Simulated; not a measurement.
# Ge2Pd2Yb, LDA with spin-orbit coupling: a self-consistent calculation at fixed positions

Program: an electronic-structure code (development build), plane waves with its own PAW datasets. The cell is a known structure type with other elements put in, at an estimated volume. It was generated, and needn't be a real material.

## Input

Lengths are in Å, energies in eV and positions fractional. Keys for the starting density, mixing and convergence are left out.

```yaml
crystal:
  lattice:
    - [0.0, 4.160794, 0.0]
    - [4.160794, 0.0, 0.0]
    - [2.080397, 2.080397, -4.832481]
  atoms:
    - { symbol: Ge, position: [0.375, 0.375, 0.25] }
    - { symbol: Ge, position: [0.625, 0.625, 0.75] }
    - { symbol: Pd, position: [0.75, 0.25, 0.5] }
    - { symbol: Pd, position: [0.25, 0.75, 0.5] }
    - { symbol: Yb, position: [0.0, 0.0, 0.0] }
kpoints:
  mp_grid: { grid: [5, 5, 4], shift: [0.0, 0.0, 0.0] }
magnetization:
  noncollinear: true
  spin_orbit: true
scf:
  occupations: { method: fermi_dirac, width: 0.0629 }
hamiltonian:
  pseudopotentials: { kind: paw_fr }
  xc: lda
basis:
  ecutwfc: 420
```

## Result

- Free energy: -35704.5401 eV per cell, -7140.9080 eV per atom (its zero depends on the PAW datasets)
- Energy extrapolated to zero smearing: -35704.4972 eV per cell
- Valence electrons: 88
- k-points at the start of the run: 33
- Spin: spinor wavefunctions, with every site's spin moment under 0.01 μB

Electrons near each atom are the smooth valence density's integral over a sphere (radii in Å: Ge 1.40, Pd 1.40, Yb 1.40). The spheres may overlap, only waves up to 11 Å⁻¹ are summed, and the values aren't ionic charges.

| Atom | Electrons |
|---|---|
| Ge 1 | 13.56 |
| Ge 2 | 13.56 |
| Pd 3 | 17.73 |
| Pd 4 | 17.73 |
| Yb 5 | 22.08 |

Long-wave Fourier components of the smooth valence density, as its integral over the cell times exp(-iG·r), in electrons:

| h k l | d, Å | Re | Im |
|---|---|---|---|
| 0 0 1 | 4.832 | -9.90 | 0.00 |
| 0 1 0 | 3.822 | 3.10 | 0.00 |
| 0 1 1 | 3.822 | 3.10 | 0.00 |
| 1 0 0 | 3.822 | 3.10 | 0.00 |
| 1 0 1 | 3.822 | 3.10 | 0.00 |
| 1 1 1 | 2.942 | 12.4 | 0.00 |
| 1 -1 0 | 2.942 | 12.4 | 0.00 |
| 0 1 2 | 2.547 | 27.1 | 0.00 |
| 0 1 -1 | 2.547 | 27.1 | 0.00 |
| 1 0 2 | 2.547 | 27.1 | 0.00 |
| 1 0 -1 | 2.547 | 27.1 | 0.00 |
| 1 1 0 | 2.513 | 34.3 | 0.00 |
| 1 1 2 | 2.513 | 34.3 | 0.00 |
| 1 -1 1 | 2.513 | 34.3 | 0.00 |

This state isn't known to be the ground state.
